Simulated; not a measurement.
# N8Be4Si4, r2SCAN: a self-consistent calculation at fixed positions

Program: an electronic-structure code (development build), plane waves with its own PAW datasets. The cell is strained, with displaced atoms. It was generated, and needn't be a real material.

## Input

Lengths are in Å, energies in eV and positions fractional. Keys for the starting density, mixing and convergence are left out.

```yaml
crystal:
  lattice:
    - [4.740116, -0.193216, 0.02598]
    - [-0.223109, 5.577862, -0.077317]
    - [0.024399, -0.062881, 4.559141]
  atoms:
    - { symbol: "N", position: [0.084671, 0.130122, 0.380435] }
    - { symbol: "N", position: [0.944968, 0.876276, 0.885869] }
    - { symbol: "N", position: [0.419704, 0.616116, 0.866364] }
    - { symbol: "N", position: [0.583375, 0.374923, 0.379467] }
    - { symbol: Be, position: [0.092602, 0.586685, 0.014298] }
    - { symbol: Be, position: [0.927174, 0.39672, 0.538713] }
    - { symbol: Be, position: [0.409067, 0.108078, 0.489835] }
    - { symbol: Be, position: [0.613649, 0.869129, 0.013092] }
    - { symbol: "N", position: [0.079419, 0.60284, 0.368633] }
    - { symbol: "N", position: [0.937723, 0.385493, 0.83648] }
    - { symbol: "N", position: [0.407824, 0.109852, 0.881522] }
    - { symbol: "N", position: [0.577954, 0.887839, 0.399841] }
    - { symbol: Si, position: [0.083979, 0.123789, 0.976483] }
    - { symbol: Si, position: [0.902921, 0.874257, 0.543517] }
    - { symbol: Si, position: [0.398325, 0.608401, 0.488246] }
    - { symbol: Si, position: [0.599371, 0.39243, 0.980034] }
kpoints:
  mp_grid: { grid: [4, 3, 4], shift: [0.5, 0.0, 0.0] }
magnetization:
  spin_polarized: false
scf:
  occupations: { method: fermi_dirac }
  lower_state_search: "off"
hamiltonian:
  pseudopotentials: { kind: paw }
  xc: r2scan
basis:
  ecutwfc: 500
```

## Result

- Free energy: -6023.4826 eV per cell, -376.4677 eV per atom (its zero depends on the PAW datasets)
- Energy extrapolated to zero smearing: -6023.4826 eV per cell
- Valence electrons: 64
- k-points at the start of the run: 24
- Spin: not polarised

Electrons near each atom are the smooth valence density's integral over a sphere (radii in Å: N 1.02, Be 1.31, Si 1.40). The spheres may overlap, only waves up to 11 Å⁻¹ are summed, and the values aren't ionic charges.

| Atom | Electrons |
|---|---|
| N 1 | 5.30 |
| N 2 | 5.67 |
| N 3 | 5.48 |
| N 4 | 5.35 |
| Be 5 | 4.43 |
| Be 6 | 5.25 |
| Be 7 | 4.28 |
| Be 8 | 3.53 |
| N 9 | 5.51 |
| N 10 | 5.63 |
| N 11 | 5.42 |
| N 12 | 5.45 |
| Si 13 | 6.61 |
| Si 14 | 6.01 |
| Si 15 | 6.38 |
| Si 16 | 5.72 |

Long-wave Fourier components of the smooth valence density, as the integral over the cell of the density times exp(-iG·r), in electrons:

| h k l | d, Å | Re | Im |
|---|---|---|---|
| 0 1 0 | 5.563 | -0.91 | -0.55 |
| 1 0 0 | 4.729 | 0.93 | -1.40 |
| 0 0 1 | 4.558 | -1.25 | 1.99 |
| 1 -1 0 | 3.755 | 1.32 | 0.29 |
| 0 1 -1 | 3.573 | 0.81 | -0.70 |
| 0 1 1 | 3.480 | 0.32 | -0.64 |
| 1 1 0 | 3.468 | 0.22 | -0.49 |
| 1 0 1 | 3.297 | 0.54 | -0.14 |
| 1 0 -1 | 3.267 | 0.44 | -1.79 |
| 1 -1 1 | 2.935 | 1.04 | -1.70 |
| 1 -1 -1 | 2.862 | 1.34 | -1.90 |
| 0 2 0 | 2.781 | 3.68 | 0.25 |
| 1 1 -1 | 2.773 | -0.26 | -0.07 |
| 1 1 1 | 2.746 | 1.97 | 0.34 |

This state isn't known to be the ground state.
